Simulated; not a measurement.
# Rb2Cu6S4, r2SCAN: a self-consistent calculation at fixed positions

Program: an electronic-structure code (development build), plane waves with its own PAW datasets. The cell is strained, with displaced atoms. It was generated, and needn't be a real material.

## Input

Lengths are in Å, energies in eV and positions fractional. Keys for the starting density, mixing and convergence are left out.

```yaml
crystal:
  lattice:
    - [0.002466, 3.917474, 0.002135]
    - [7.359055, -1.954103, 0.003938]
    - [3.139334, -0.002214, -7.689187]
  atoms:
    - { symbol: Rb, position: [0.152569, 0.273081, 0.955668] }
    - { symbol: Rb, position: [0.878967, 0.734425, 0.034122] }
    - { symbol: Cu, position: [0.604697, 0.19126, 0.360219] }
    - { symbol: Cu, position: [0.404961, 0.805979, 0.633613] }
    - { symbol: Cu, position: [0.695005, 0.368052, 0.577525] }
    - { symbol: Cu, position: [0.339215, 0.6198, 0.423667] }
    - { symbol: Cu, position: [0.081172, 0.119043, 0.590717] }
    - { symbol: Cu, position: [0.938167, 0.872959, 0.420379] }
    - { symbol: S, position: [0.476592, 0.959615, 0.249175] }
    - { symbol: S, position: [0.527533, 0.046511, 0.748871] }
    - { symbol: S, position: [0.191397, 0.378944, 0.32506] }
    - { symbol: S, position: [0.802538, 0.611483, 0.67174] }
kpoints:
  mp_grid: { grid: [5, 3, 3], shift: [0.0, 0.5, 0.5] }
magnetization:
  spin_polarized: false
scf:
  occupations: { method: fermi_dirac }
  lower_state_search: "off"
hamiltonian:
  pseudopotentials: { kind: paw }
  xc: r2scan
basis:
  ecutwfc: 500
```

## Result

- Free energy: -49973.3700 eV per cell, -4164.4475 eV per atom (its zero depends on the PAW datasets)
- Energy extrapolated to zero smearing: -49973.3695 eV per cell
- Valence electrons: 156
- k-points at the start of the run: 23
- Spin: not polarised

Electrons near each atom are the smooth valence density's integral over a sphere (radii in Å: Rb 1.40, Cu 1.40, S 1.32). The spheres may overlap, only waves up to 11 Å⁻¹ are summed, and the values aren't ionic charges.

| Atom | Electrons |
|---|---|
| Rb 1 | 7.49 |
| Rb 2 | 7.50 |
| Cu 3 | 18.78 |
| Cu 4 | 18.72 |
| Cu 5 | 18.78 |
| Cu 6 | 18.66 |
| Cu 7 | 18.83 |
| Cu 8 | 18.82 |
| S 9 | 5.49 |
| S 10 | 5.52 |
| S 11 | 5.49 |
| S 12 | 5.52 |

Long-wave Fourier components of the smooth valence density, as its integral over the cell times exp(-iG·r), in electrons:

| h k l | d, Å | Re | Im |
|---|---|---|---|
| 0 0 1 | 7.691 | -76.9 | 1.17 |
| 0 1 0 | 6.816 | 13.6 | -0.59 |
| 0 1 1 | 6.451 | -6.62 | 0.19 |
| 0 1 -1 | 4.351 | -5.33 | -1.26 |
| 0 1 2 | 4.071 | -8.13 | 1.35 |
| 0 0 2 | 3.846 | 26.5 | -0.97 |
| 1 0 0 | 3.767 | -8.79 | -0.03 |
| 1 -1 0 | 3.764 | -4.31 | -0.64 |
| 0 2 1 | 3.671 | -0.14 | -0.38 |
| 1 -1 -1 | 3.530 | 5.92 | -0.83 |
| 1 0 1 | 3.530 | 12.6 | 0.69 |
| 0 2 0 | 3.408 | -25.7 | -0.10 |
| 1 0 -1 | 3.253 | 5.73 | -2.37 |
| 1 -1 1 | 3.248 | 5.30 | 0.02 |

This state isn't known to be the ground state.
